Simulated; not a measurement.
# Al2H8Na2, PBE: a self-consistent calculation at fixed positions

Program: an electronic-structure code (development build), plane waves with its own PAW datasets. The cell is strained, with displaced atoms. It was generated, and needn't be a real material.

## Input

Lengths are in Å, energies in eV and positions fractional. Keys for the starting density, mixing and convergence are left out.

```yaml
crystal:
  lattice:
    - [0.003464, 5.120561, -0.002582]
    - [5.122256, 0.003464, -0.002093]
    - [2.565182, 2.564877, -5.673579]
  atoms:
    - { symbol: Al, position: [0.878982, 0.609405, 0.732936] }
    - { symbol: Al, position: [0.152539, 0.371117, 0.241373] }
    - { symbol: H, position: [0.647327, 0.321903, 0.918251] }
    - { symbol: H, position: [0.809226, 0.43385, 0.41082] }
    - { symbol: H, position: [0.931901, 0.780803, 0.899615] }
    - { symbol: H, position: [0.276247, 0.174153, 0.417864] }
    - { symbol: H, position: [0.354704, 0.703856, 0.0728] }
    - { symbol: H, position: [0.189584, 0.566137, 0.591004] }
    - { symbol: H, position: [0.046319, 0.225188, 0.110771] }
    - { symbol: H, position: [0.727677, 0.832959, 0.608784] }
    - { symbol: Na, position: [0.396659, 0.126117, 0.733446] }
    - { symbol: Na, position: [0.612396, 0.887601, 0.262163] }
kpoints:
  mp_grid: { grid: [4, 4, 3], shift: [0.5, 0.5, 0.0] }
magnetization:
  spin_polarized: false
scf:
  occupations: { method: fermi_dirac }
  lower_state_search: "off"
hamiltonian:
  pseudopotentials: { kind: paw }
  xc: pbe
basis:
  ecutwfc: 420
```

## Result

- Free energy: -4175.9720 eV per cell, -347.9977 eV per atom (its zero depends on the PAW datasets)
- Energy extrapolated to zero smearing: -4175.9720 eV per cell
- Valence electrons: 32
- k-points at the start of the run: 24
- Spin: not polarised

Electrons near each atom are the smooth valence density's integral over a sphere (radii in Å: Al 1.40, H 0.66, Na 1.40). The spheres may overlap, only waves up to 11 Å⁻¹ are summed, and the values aren't ionic charges.

| Atom | Electrons |
|---|---|
| Al 1 | 2.51 |
| Al 2 | 2.39 |
| H 3 | 0.70 |
| H 4 | 0.65 |
| H 5 | 0.66 |
| H 6 | 0.72 |
| H 7 | 0.67 |
| H 8 | 0.71 |
| H 9 | 0.71 |
| H 10 | 0.73 |
| Na 11 | 8.19 |
| Na 12 | 8.17 |

Long-wave Fourier components of the smooth valence density, as the integral over the cell of the density times exp(-iG·r), in electrons:

| h k l | d, Å | Re | Im |
|---|---|---|---|
| 0 0 1 | 5.671 | -1.49 | 0.13 |
| 0 1 1 | 4.670 | 6.11 | -0.26 |
| 1 0 1 | 4.669 | 7.18 | -0.05 |
| 0 1 0 | 4.667 | 7.86 | -0.52 |
| 1 0 0 | 4.665 | -8.91 | 0.34 |
| 1 1 1 | 3.624 | 0.43 | -0.23 |
| 1 -1 0 | 3.619 | -1.82 | -0.04 |
| 1 1 2 | 3.055 | 14.5 | -0.46 |
| 1 1 0 | 3.052 | -14.5 | 0.91 |
| 1 -1 1 | 3.051 | 14.5 | 0.47 |
| 1 -1 -1 | 3.050 | -14.5 | 0.07 |
| 0 1 2 | 3.043 | -9.55 | 0.15 |
| 1 0 2 | 3.043 | 6.64 | -0.37 |
| 0 1 -1 | 3.041 | -7.51 | 0.73 |

This state isn't known to be the ground state.
